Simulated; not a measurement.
# TbSSi2SrPd2, a composed functional +U: a self-consistent calculation at fixed positions

Program: an electronic-structure code (development build), plane waves with its own PAW datasets. The cell is a stack of two films. It was generated, and needn't be a real material.

## Input

Lengths are in Å, energies in eV and positions fractional. Keys for the starting density, mixing and convergence are left out.

```yaml
crystal:
  lattice:
    - [4.103734, 0.014354, 0.004334]
    - [-0.014354, -4.069467, 0.040125]
    - [0.009244, -0.085577, 8.771542]
  atoms:
    - { symbol: Tb, position: [0.8087, 0.389511, 0.133949] }
    - { symbol: S, position: [0.291833, 0.854511, 0.136764] }
    - { symbol: Si, position: [0.482575, 0.391707, 0.552295] }
    - { symbol: Si, position: [0.977429, 0.877078, 0.873263] }
    - { symbol: Sr, position: [0.990851, 0.901956, 0.403128] }
    - { symbol: Pd, position: [0.460542, 0.882009, 0.726107] }
    - { symbol: Pd, position: [0.965175, 0.377328, 0.722486] }
kpoints:
  mp_grid: { grid: [5, 5, 2], shift: [0.5, 0.5, 0.0] }
magnetization:
  spin_polarized: false
scf:
  occupations: { method: fermi_dirac, width: 0.0595 }
hamiltonian:
  pseudopotentials: { kind: paw }
  xc: { exchange: rpbe, correlation: pbe }
  hubbard:
    projectors: all-electron-ortho-atomic
    sites:
      - { species: Pd, l: d, u_eff: 3.81 }
      - { species: Tb, l: f, u_eff: 4.45 }
basis:
  ecutwfc: 420
```

## Result

- Free energy: -29645.7581 eV per cell, -4235.1083 eV per atom (its zero depends on the PAW datasets)
- Energy extrapolated to zero smearing: -29645.7137 eV per cell
- Valence electrons: 79
- k-points at the start of the run: 26
- Spin: not polarised

Electrons near each atom are the smooth valence density's integral over a sphere (radii in Å: Tb 1.40, S 1.32, Si 1.40, Sr 1.40, Pd 1.40). The spheres may overlap, only waves up to 11 Å⁻¹ are summed, and the values aren't ionic charges.

| Atom | Electrons |
|---|---|
| Tb 1 | 16.83 |
| S 2 | 5.45 |
| Si 3 | 3.30 |
| Si 4 | 3.47 |
| Sr 5 | 8.20 |
| Pd 6 | 17.52 |
| Pd 7 | 17.53 |

Eigenvalues of the Hubbard occupation matrices (for one spin):

- Tb 1 4f: 0.01 0.01 0.25 1.00 1.00 1.00 1.00
- Pd 6 4d: 0.93 0.93 0.94 0.94 0.96
- Pd 7 4d: 0.93 0.93 0.94 0.94 0.96

Long-wave Fourier components of the smooth valence density, as its integral over the cell times exp(-iG·r), in electrons:

| h k l | d, Å | Re | Im |
|---|---|---|---|
| 0 0 1 | 8.770 | 1.63 | 14.9 |
| 0 0 2 | 4.385 | -25.8 | -20.7 |
| 1 0 0 | 4.104 | 10.4 | 9.36 |
| 0 1 0 | 4.069 | -3.18 | -2.44 |
| 1 0 1 | 3.720 | 7.50 | 0.69 |
| 0 1 1 | 3.719 | -9.50 | -0.41 |
| 1 0 -1 | 3.714 | -6.72 | 11.6 |
| 0 1 -1 | 3.664 | -4.45 | -8.46 |
| 0 1 2 | 3.012 | -8.21 | 13.3 |
| 1 0 2 | 3.000 | 8.30 | 1.50 |
| 1 0 -2 | 2.993 | -7.25 | -2.19 |
| 0 1 -2 | 2.954 | 10.1 | -11.0 |
| 0 0 3 | 2.923 | -1.06 | -31.0 |
| 1 -1 0 | 2.900 | -26.6 | 1.46 |

This state isn't known to be the ground state.
